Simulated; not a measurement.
# Mn2In2O6, r2SCAN with spin-orbit coupling: a self-consistent calculation at fixed positions

Program: an electronic-structure code (development build), plane waves with its own PAW datasets. The cell is a known structure type with other elements put in, then strained and with its atoms displaced. It was generated, and needn't be a real material.

## Input

Lengths are in Å, energies in eV and positions fractional. Keys for the starting density, mixing and convergence are left out.

```yaml
crystal:
  lattice:
    - [5.2911, -0.003731, 0.004886]
    - [-2.648781, 4.574515, -0.012993]
    - [-2.641975, 1.514484, 5.003639]
  atoms:
    - { symbol: Mn, position: [0.371724, 0.704641, 0.04312] }
    - { symbol: Mn, position: [0.608191, 0.389705, 0.89189] }
    - { symbol: In, position: [0.17205, 0.853137, 0.420047] }
    - { symbol: In, position: [0.793761, 0.148475, 0.500586] }
    - { symbol: O, position: [0.493356, 0.73161, 0.721386] }
    - { symbol: O, position: [0.226499, 0.03666, 0.740811] }
    - { symbol: O, position: [0.932312, 0.380205, 0.74644] }
    - { symbol: O, position: [0.444939, 0.221224, 0.277379] }
    - { symbol: O, position: [0.872599, 0.98483, 0.282986] }
    - { symbol: O, position: [0.089603, 0.59635, 0.303563] }
kpoints:
  mp_grid: { grid: [4, 4, 4], shift: [0.0, 0.5, 0.0] }
magnetization:
  noncollinear: true
  spin_orbit: true
scf:
  occupations: { method: fermi_dirac }
hamiltonian:
  pseudopotentials: { kind: paw_fr }
  xc: r2scan
basis:
  ecutwfc: 500
```

## Result

- Free energy: -22405.9418 eV per cell, -2240.5942 eV per atom (its zero depends on the PAW datasets)
- Energy extrapolated to zero smearing: -22405.7331 eV per cell
- Valence electrons: 92
- k-points at the start of the run: 32
- Spin: spinor wavefunctions, with every site's spin moment under 0.01 μB

Electrons near each atom are the smooth valence density's integral over a sphere (radii in Å: Mn 1.40, In 1.40, O 0.95). The spheres may overlap, only waves up to 11 Å⁻¹ are summed, and the values aren't ionic charges.

| Atom | Electrons |
|---|---|
| Mn 1 | 13.95 |
| Mn 2 | 14.17 |
| In 3 | 14.11 |
| In 4 | 12.25 |
| O 5 | 5.77 |
| O 6 | 5.59 |
| O 7 | 5.62 |
| O 8 | 5.90 |
| O 9 | 5.80 |
| O 10 | 6.05 |

Long-wave Fourier components of the smooth valence density, as its integral over the cell times exp(-iG·r), in electrons:

| h k l | d, Å | Re | Im |
|---|---|---|---|
| 0 0 1 | 5.010 | -2.35 | 0.01 |
| 0 1 0 | 4.380 | 1.29 | 2.48 |
| 1 -1 -1 | 4.379 | 4.03 | -1.98 |
| 1 0 0 | 4.378 | -7.16 | -4.48 |
| 1 -1 0 | 3.919 | -15.8 | -2.32 |
| 1 0 -1 | 3.910 | -13.3 | 4.62 |
| 0 1 1 | 3.898 | -11.0 | -3.70 |
| 0 1 -1 | 2.909 | -24.4 | 11.6 |
| 1 0 1 | 2.903 | -25.2 | -9.76 |
| 1 -1 -2 | 2.900 | -29.3 | 7.12 |
| 2 -1 -1 | 2.646 | 16.2 | 5.02 |
| 1 -2 -1 | 2.643 | 14.5 | 7.98 |
| 1 1 0 | 2.640 | 28.3 | -4.15 |
| 1 -1 1 | 2.518 | 5.77 | 2.25 |

A later search on this cell and these settings reached a lower state, so the state above isn't the ground state.
